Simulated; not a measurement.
# EuReO6Ba2, LDA: a self-consistent calculation at fixed positions

Program: an electronic-structure code (development build), plane waves with its own PAW datasets. The cell is disordered. It was generated, and needn't be a real material.

## Input

Lengths are in Å, energies in eV and positions fractional. Keys for the starting density, mixing and convergence are left out.

```yaml
crystal:
  lattice:
    - [4.168426, -0.772253, -0.52048]
    - [3.019393, 5.252727, -0.847165]
    - [2.725829, -0.294674, 5.959827]
  atoms:
    - { symbol: Eu, position: [0.440067, 0.468748, 0.870816] }
    - { symbol: Re, position: [0.871947, 0.807427, 0.752061] }
    - { symbol: O, position: [0.540233, 0.726365, 0.605455] }
    - { symbol: O, position: [0.243987, 0.870273, 0.156657] }
    - { symbol: O, position: [0.153258, 0.953196, 0.932964] }
    - { symbol: O, position: [0.767645, 0.697482, 0.354803] }
    - { symbol: O, position: [0.464635, 0.040186, 0.00653] }
    - { symbol: O, position: [0.183752, 0.570006, 0.418078] }
    - { symbol: Ba, position: [0.850745, 0.296852, 0.211758] }
    - { symbol: Ba, position: [0.241879, 0.147045, 0.58626] }
kpoints:
  mp_grid: { grid: [5, 3, 3], shift: [0.5, 0.5, 0.0] }
magnetization:
  spin_polarized: false
scf:
  occupations: { method: fermi_dirac }
  lower_state_search: "off"
hamiltonian:
  pseudopotentials: { kind: paw }
  xc: lda
basis:
  ecutwfc: 420
```

## Result

- Free energy: -34044.0125 eV per cell, -3404.4013 eV per atom (its zero depends on the PAW datasets)
- Energy extrapolated to zero smearing: -34043.5228 eV per cell
- Valence electrons: 88
- k-points at the start of the run: 23
- Spin: not polarised

Electrons near each atom are the smooth valence density's integral over a sphere (radii in Å: Eu 1.40, Re 1.40, O 0.95, Ba 1.40). The spheres may overlap, only waves up to 11 Å⁻¹ are summed, and the values aren't ionic charges.

| Atom | Electrons |
|---|---|
| Eu 1 | 14.95 |
| Re 2 | 13.48 |
| O 3 | 5.60 |
| O 4 | 5.41 |
| O 5 | 5.57 |
| O 6 | 5.40 |
| O 7 | 5.55 |
| O 8 | 5.42 |
| Ba 9 | 7.54 |
| Ba 10 | 7.57 |

Long-wave Fourier components of the smooth valence density, as the integral over the cell of the density times exp(-iG·r), in electrons:

| h k l | d, Å | Re | Im |
|---|---|---|---|
| 0 0 1 | 6.236 | 6.54 | 13.6 |
| 0 1 0 | 5.731 | -0.38 | 13.8 |
| 0 1 -1 | 4.377 | 12.6 | -6.13 |
| 0 1 1 | 4.079 | -1.10 | -5.37 |
| 1 1 0 | 3.854 | 2.04 | 1.26 |
| 1 0 1 | 3.821 | -6.57 | -11.5 |
| 1 0 0 | 3.817 | -4.50 | -6.30 |
| 1 1 1 | 3.750 | 1.61 | 1.94 |
| 0 0 2 | 3.118 | -2.87 | 8.11 |
| 1 1 -1 | 2.950 | 21.0 | 0.22 |
| 1 0 2 | 2.890 | -8.63 | -15.2 |
| 1 0 -1 | 2.884 | -5.52 | 0.06 |
| 0 2 0 | 2.866 | 1.79 | 4.67 |
| 0 1 -2 | 2.824 | 4.71 | 7.90 |

This state isn't known to be the ground state. Spin polarisation was switched off, and a magnetic state may lie much lower.
